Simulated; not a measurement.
# Co3B, PBE0: a self-consistent calculation at fixed positions

Program: an electronic-structure code (development build), plane waves with its own PAW datasets. The cell is a known structure type with other elements put in, then strained and with its atoms displaced. It was generated, and needn't be a real material.

## Input

Lengths are in Å, energies in eV and positions fractional. Keys for the starting density, mixing and convergence are left out.

```yaml
crystal:
  lattice:
    - [3.391921, -0.032123, -0.016308]
    - [-0.032123, 3.23482, -0.020769]
    - [-0.016308, -0.020769, 3.428201]
  atoms:
    - { symbol: Co, position: [0.931586, 0.479085, 0.535382] }
    - { symbol: Co, position: [0.53458, 0.999399, 0.472634] }
    - { symbol: Co, position: [0.428701, 0.552638, 0.001039] }
    - { symbol: B, position: [0.916917, 0.037591, 0.004042] }
kpoints:
  mp_grid: { grid: [3, 3, 3], shift: [0, 0, 0] }
magnetization:
  spin_polarized: false
scf:
  occupations: { method: fermi_dirac }
hamiltonian:
  pseudopotentials: { kind: paw }
  xc: pbe0
basis:
  ecutwfc: 420
```

## Result

The hybrid ran on the mesh above. Its free energy and density were then corrected to a 5×6×5 mesh, by adding the change that a PBE run showed between the two meshes.

- Free energy: -15524.5832 eV per cell, -3881.1458 eV per atom (its zero depends on the PAW datasets)
- Valence electrons: 54
- k-points at the start of the run: 14
- Spin: not polarised

Electrons near each atom are the smooth valence density's integral over a sphere (radii in Å: Co 1.39, B 1.15). The spheres may overlap, only waves up to 11 Å⁻¹ are summed, and the values aren't ionic charges.

| Atom | Electrons |
|---|---|
| Co 1 | 17.60 |
| Co 2 | 17.75 |
| Co 3 | 17.38 |
| B 4 | 2.75 |

Long-wave Fourier components of the smooth valence density, as the integral over the cell of the density times exp(-iG·r), in electrons:

| h k l | d, Å | Re | Im |
|---|---|---|---|
| 0 0 1 | 3.428 | -11.3 | 0.54 |
| 1 0 0 | 3.391 | -11.6 | 3.49 |
| 0 1 0 | 3.234 | -10.9 | 2.23 |
| 1 0 -1 | 2.423 | -7.84 | -15.5 |
| 1 0 1 | 2.399 | -9.05 | -7.13 |
| 0 1 -1 | 2.367 | -10.1 | 8.99 |
| 1 -1 0 | 2.364 | -12.8 | 7.47 |
| 0 1 1 | 2.338 | -9.38 | 0.51 |
| 1 1 0 | 2.318 | -8.27 | -1.99 |
| 1 -1 1 | 1.948 | 25.6 | 6.98 |
| 1 -1 -1 | 1.944 | 23.4 | 7.88 |
| 1 1 -1 | 1.934 | 24.7 | 4.29 |
| 1 1 1 | 1.906 | 27.2 | 3.77 |
| 0 0 2 | 1.714 | 23.6 | -0.89 |

This state isn't known to be the ground state. Spin polarisation was switched off, and a magnetic state may lie much lower.
